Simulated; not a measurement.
# V4Zr2, PBE: a self-consistent calculation at fixed positions

Program: an electronic-structure code (development build), plane waves with its own PAW datasets. The cell is strained, with displaced atoms. It was generated, and needn't be a real material.

## Input

Lengths are in Å, energies in eV and positions fractional. Keys for the starting density, mixing and convergence are left out.

```yaml
crystal:
  lattice:
    - [0.036265, 3.527054, 3.701566]
    - [3.845764, 0.003511, 3.734319]
    - [3.908203, 3.622246, -0.058928]
  atoms:
    - { symbol: V, position: [0.662544, 0.619755, 0.639294] }
    - { symbol: V, position: [0.124117, 0.649443, 0.609641] }
    - { symbol: V, position: [0.627323, 0.551076, 0.155851] }
    - { symbol: V, position: [0.590914, 0.120656, 0.621518] }
    - { symbol: Zr, position: [0.026859, 0.021282, 0.969667] }
    - { symbol: Zr, position: [0.240321, 0.237129, 0.283969] }
kpoints:
  mp_grid: { grid: [4, 4, 4], shift: [0.0, 0.0, 0.0] }
magnetization:
  spin_polarized: false
scf:
  occupations: { method: fermi_dirac }
  lower_state_search: "off"
hamiltonian:
  pseudopotentials: { kind: paw }
  xc: pbe
basis:
  ecutwfc: 420
```

## Result

- Free energy: -20016.3506 eV per cell, -3336.0584 eV per atom (its zero depends on the PAW datasets)
- Energy extrapolated to zero smearing: -20016.1857 eV per cell
- Valence electrons: 76
- k-points at the start of the run: 36
- Spin: not polarised

Electrons near each atom are the smooth valence density's integral over a sphere (radii in Å: V 1.40, Zr 1.40). The spheres may overlap, only waves up to 11 Å⁻¹ are summed, and the values aren't ionic charges.

| Atom | Electrons |
|---|---|
| V 1 | 12.42 |
| V 2 | 12.38 |
| V 3 | 12.39 |
| V 4 | 12.48 |
| Zr 5 | 10.10 |
| Zr 6 | 10.11 |

Long-wave Fourier components of the smooth valence density, as its integral over the cell times exp(-iG·r), in electrons:

| h k l | d, Å | Re | Im |
|---|---|---|---|
| 0 0 1 | 4.381 | -9.97 | 6.52 |
| 1 1 1 | 4.287 | -0.01 | -12.6 |
| 0 1 0 | 4.285 | -7.03 | 2.13 |
| 1 0 0 | 4.230 | -5.24 | 4.84 |
| 0 1 1 | 3.858 | -4.20 | 1.12 |
| 1 1 0 | 3.747 | 1.09 | -2.49 |
| 1 0 1 | 3.571 | 0.25 | 1.75 |
| 1 0 -1 | 2.696 | 9.76 | -0.77 |
| 1 2 1 | 2.679 | 8.59 | 2.10 |
| 1 1 2 | 2.656 | 10.1 | 3.87 |
| 0 1 -1 | 2.618 | 10.7 | -5.65 |
| 1 -1 0 | 2.587 | 8.88 | -8.20 |
| 2 1 1 | 2.553 | 9.37 | 7.76 |
| 0 1 2 | 2.330 | 15.3 | 13.8 |

This state isn't known to be the ground state.
